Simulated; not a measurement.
# IrCu3N, PBEsol +U: a self-consistent calculation at fixed positions

Program: an electronic-structure code (development build), plane waves with its own PAW datasets. The cell is a known structure type with other elements put in, at an estimated volume. It was generated, and needn't be a real material.

## Input

Lengths are in Å, energies in eV and positions fractional. Keys for the starting density, mixing and convergence are left out.

```yaml
crystal:
  lattice:
    - [3.836276, 0.0, 0.0]
    - [0.0, 3.836276, 0.0]
    - [0.0, 0.0, 3.836276]
  atoms:
    - { symbol: Ir, position: [0.0, 0.0, 0.0], spin: 1, spin_axis: [-0.38494, -0.41962, -0.82203] }
    - { symbol: Cu, position: [0.0, 0.5, 0.5], spin: 1, spin_axis: [-0.29651, -0.89826, 0.32437] }
    - { symbol: Cu, position: [0.5, 0.0, 0.5], spin: 1, spin_axis: [0.42526, 0.665, 0.61395] }
    - { symbol: Cu, position: [0.5, 0.5, 0.0], spin: 1, spin_axis: [-0.42536, 0.0901, 0.90053] }
    - { symbol: "N", position: [0.5, 0.5, 0.5] }
kpoints:
  mp_grid: { grid: [5, 5, 5], shift: [0.5, 0.5, 0.5] }
magnetization:
  noncollinear: true
  spin_orbit: false
scf:
  occupations: { method: methfessel_paxton, width: 0.0427 }
hamiltonian:
  pseudopotentials: { kind: paw }
  xc: pbesol
  hubbard:
    projectors: all-electron-ortho-atomic
    sites:
      - { species: Cu, l: d, u_eff: 5.51 }
      - { species: Ir, l: d, u_eff: 1.73 }
basis:
  ecutwfc: 420
```

## Result

- Free energy: -31937.5108 eV per cell, -6387.5022 eV per atom (its zero depends on the PAW datasets)
- Energy extrapolated to zero smearing: -31937.5107 eV per cell
- Valence electrons: 79
- k-points at the start of the run: 63
- Spin: spinor wavefunctions
- Total spin moment of the cell: about (-0.2, -0.3, -0.2) μB

Electrons near each atom are the smooth valence density's integral over a sphere (radii in Å: Ir 1.40, Cu 1.40, N 1.02). The spheres may overlap, only waves up to 11 Å⁻¹ are summed, and the values aren't ionic charges. The spin moments are the program's own, under a smooth weight round each atom that overlaps its neighbours', so an atom can show some of a neighbour's spin and they needn't add up to the total.

| Atom | Electrons | Spin moment (x, y, z), μB |
|---|---|---|
| Ir 1 | 15.92 | -0.18, -0.28, -0.18 |
| Cu 2 | 19.32 | 0.00, 0.00, 0.00 |
| Cu 3 | 19.32 | 0.00, 0.00, 0.00 |
| Cu 4 | 19.32 | 0.00, 0.00, 0.00 |
| N 5 | 4.95 | 0.00, 0.00, 0.00 |

Eigenvalues of the Hubbard occupation matrices (spin and orbital together):

- Ir 1 5d: 0.68 0.68 0.89 0.89 0.89 0.90 0.90 0.90 0.91 0.91
- Cu 2 3d: 0.87 0.87 0.98 0.98 0.99 0.99 0.99 0.99 1.00 1.00
- Cu 3 3d: 0.87 0.87 0.98 0.98 0.99 0.99 0.99 0.99 1.00 1.00
- Cu 4 3d: 0.87 0.87 0.98 0.98 0.99 0.99 0.99 0.99 1.00 1.00

Long-wave Fourier components of the smooth valence density, as its integral over the cell times exp(-iG·r), in electrons:

| h k l | d, Å | Re | Im |
|---|---|---|---|
| 0 0 1 | 3.836 | -7.64 | 0.00 |
| 0 1 0 | 3.836 | -7.64 | 0.00 |
| 1 0 0 | 3.836 | -7.64 | 0.00 |
| 0 1 1 | 2.713 | -1.90 | 0.00 |
| 0 1 -1 | 2.713 | -1.90 | 0.00 |
| 1 0 1 | 2.713 | -1.90 | 0.00 |
| 1 0 -1 | 2.713 | -1.90 | 0.00 |
| 1 1 0 | 2.713 | -1.90 | 0.00 |
| 1 -1 0 | 2.713 | -1.90 | 0.00 |
| 1 1 1 | 2.215 | 41.2 | 0.00 |
| 1 1 -1 | 2.215 | 41.2 | 0.00 |
| 1 -1 1 | 2.215 | 41.2 | 0.00 |
| 1 -1 -1 | 2.215 | 41.2 | 0.00 |
| 0 0 2 | 1.918 | 40.1 | 0.00 |

This state isn't known to be the ground state.
